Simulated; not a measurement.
# DyIrO6Ba2, r2SCAN: a self-consistent calculation at fixed positions

Program: an electronic-structure code (development build), plane waves with its own PAW datasets. The cell is a known structure type with other elements put in, at an estimated volume. It was generated, and needn't be a real material.

## Input

Lengths are in Å, energies in eV and positions fractional. Keys for the starting density, mixing and convergence are left out.

```yaml
crystal:
  lattice:
    - [0.0, 4.24713851, 4.24713851]
    - [4.24713851, 0.0, 4.24713851]
    - [4.24713851, 4.24713851, 0.0]
  atoms:
    - { symbol: Dy, position: [0.5, 0.5, 0.5] }
    - { symbol: Ir, position: [0.0, 0.0, 0.0] }
    - { symbol: O, position: [0.765, 0.235, 0.235] }
    - { symbol: O, position: [0.235, 0.765, 0.235] }
    - { symbol: O, position: [0.235, 0.765, 0.765] }
    - { symbol: O, position: [0.765, 0.235, 0.765] }
    - { symbol: O, position: [0.235, 0.235, 0.765] }
    - { symbol: O, position: [0.765, 0.765, 0.235] }
    - { symbol: Ba, position: [0.25, 0.25, 0.25] }
    - { symbol: Ba, position: [0.75, 0.75, 0.75] }
kpoints:
  mp_grid: { grid: [4, 4, 4], shift: [0.0, 0.0, 0.0] }
magnetization:
  spin_polarized: false
scf:
  occupations: { method: fermi_dirac }
  lower_state_search: standard
hamiltonian:
  pseudopotentials: { kind: paw }
  xc: r2scan
basis:
  ecutwfc: 500
```

## Result

- Free energy: -37912.4524 eV per cell, -3791.2452 eV per atom (its zero depends on the PAW datasets)
- Energy extrapolated to zero smearing: -37912.2944 eV per cell
- Valence electrons: 93
- k-points at the start of the run: 36 (the crystal's symmetry wasn't imposed)
- Spin: not polarised

Electrons near each atom are the smooth valence density's integral over a sphere (radii in Å: Dy 1.40, Ir 1.40, O 0.95, Ba 1.40). The spheres may overlap, only waves up to 11 Å⁻¹ are summed, and the values aren't ionic charges.

| Atom | Electrons |
|---|---|
| Dy 1 | 17.99 |
| Ir 2 | 16.42 |
| O 3 | 5.69 |
| O 4 | 5.69 |
| O 5 | 5.69 |
| O 6 | 5.69 |
| O 7 | 5.69 |
| O 8 | 5.69 |
| Ba 9 | 7.33 |
| Ba 10 | 7.33 |

Long-wave Fourier components of the smooth valence density, as its integral over the cell times exp(-iG·r), in electrons:

| h k l | d, Å | Re | Im |
|---|---|---|---|
| 0 0 1 | 4.904 | 0.30 | 0.00 |
| 0 1 0 | 4.904 | 0.31 | 0.00 |
| 1 0 0 | 4.904 | 0.30 | 0.00 |
| 1 1 1 | 4.904 | 0.30 | 0.00 |
| 0 1 1 | 4.247 | 27.5 | 0.00 |
| 1 0 1 | 4.247 | 27.5 | 0.00 |
| 1 1 0 | 4.247 | 27.5 | 0.00 |
| 0 1 -1 | 3.003 | 20.3 | 0.00 |
| 1 0 -1 | 3.003 | 20.3 | 0.00 |
| 1 1 2 | 3.003 | 20.3 | 0.00 |
| 1 2 1 | 3.003 | 20.3 | 0.00 |
| 1 -1 0 | 3.003 | 20.3 | 0.00 |
| 2 1 1 | 3.003 | 20.3 | 0.00 |
| 0 1 2 | 2.561 | -3.61 | 0.00 |

This state isn't known to be the ground state.
